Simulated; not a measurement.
# Lu3S5, HSE06: a self-consistent calculation at fixed positions

Program: an electronic-structure code (development build), plane waves with its own PAW datasets. The system is an isolated atom, molecule or cluster in a periodic box.

## Input

Lengths are in Å, energies in eV and positions fractional. Keys for the starting density, mixing and convergence are left out.

```yaml
crystal:
  lattice:
    - [14.232496, 0.0, 0.0]
    - [0.0, 11.836024, 0.0]
    - [0.0, 0.0, 12.536886]
  atoms:
    - { symbol: Lu, position: [0.501205669, 0.535436684, 0.501540158] }
    - { symbol: S, position: [0.5726615, 0.583695846, 0.324807668] }
    - { symbol: S, position: [0.57577549, 0.344040932, 0.485600196] }
    - { symbol: S, position: [0.428758258, 0.470027627, 0.675192332] }
    - { symbol: S, position: [0.36103642, 0.461402907, 0.404395502] }
    - { symbol: S, position: [0.644069891, 0.603049876, 0.604367892] }
    - { symbol: Lu, position: [0.286111218, 0.653221909, 0.422501653] }
    - { symbol: Lu, position: [0.713888782, 0.655959068, 0.420276854] }
kpoints:
  mp_grid: { grid: [1, 1, 1], shift: [0, 0, 0] }
magnetization:
  spin_polarized: false
scf:
  occupations: { method: gaussian, width: 0.1332 }
hamiltonian:
  pseudopotentials: { kind: paw }
  xc: hse06
basis:
  ecutwfc: 420
```

## Result

- Free energy: -48707.3988 eV per cell, -6088.4248 eV per atom (its zero depends on the PAW datasets)
- Valence electrons: 105
- k-points at the start of the run: 1
- Spin: not polarised

Electrons near each atom are the smooth valence density's integral over a sphere (radii in Å: Lu 1.40, S 1.32). The spheres may overlap, only waves up to 11 Å⁻¹ are summed, and the values aren't ionic charges.

| Atom | Electrons |
|---|---|
| Lu 1 | 23.14 |
| S 2 | 5.33 |
| S 3 | 5.00 |
| S 4 | 5.01 |
| S 5 | 5.31 |
| S 6 | 5.27 |
| Lu 7 | 22.65 |
| Lu 8 | 22.79 |

Long-wave Fourier components of the smooth valence density, as its integral over the cell times exp(-iG·r), in electrons:

| h k l | d, Å | Re | Im |
|---|---|---|---|
| 1 0 0 | 14.232 | -59.0 | 2.98 |
| 0 0 1 | 12.537 | -86.9 | -22.4 |
| 0 1 0 | 11.836 | -75.1 | 43.5 |
| 1 0 1 | 9.408 | 48.0 | 2.75 |
| 1 0 -1 | 9.408 | 49.0 | -7.78 |
| 1 1 0 | 9.100 | 44.0 | -13.1 |
| 1 -1 0 | 9.100 | 51.2 | 12.3 |
| 0 1 1 | 8.606 | 79.9 | -24.2 |
| 0 1 -1 | 8.606 | 43.6 | -48.7 |
| 1 1 1 | 7.365 | -42.0 | 7.74 |
| 1 1 -1 | 7.365 | -33.0 | 13.6 |
| 1 -1 1 | 7.365 | -35.5 | -12.2 |
| 1 -1 -1 | 7.365 | -46.2 | -7.49 |
| 2 0 0 | 7.116 | -10.2 | -5.05 |

This state isn't known to be the ground state.
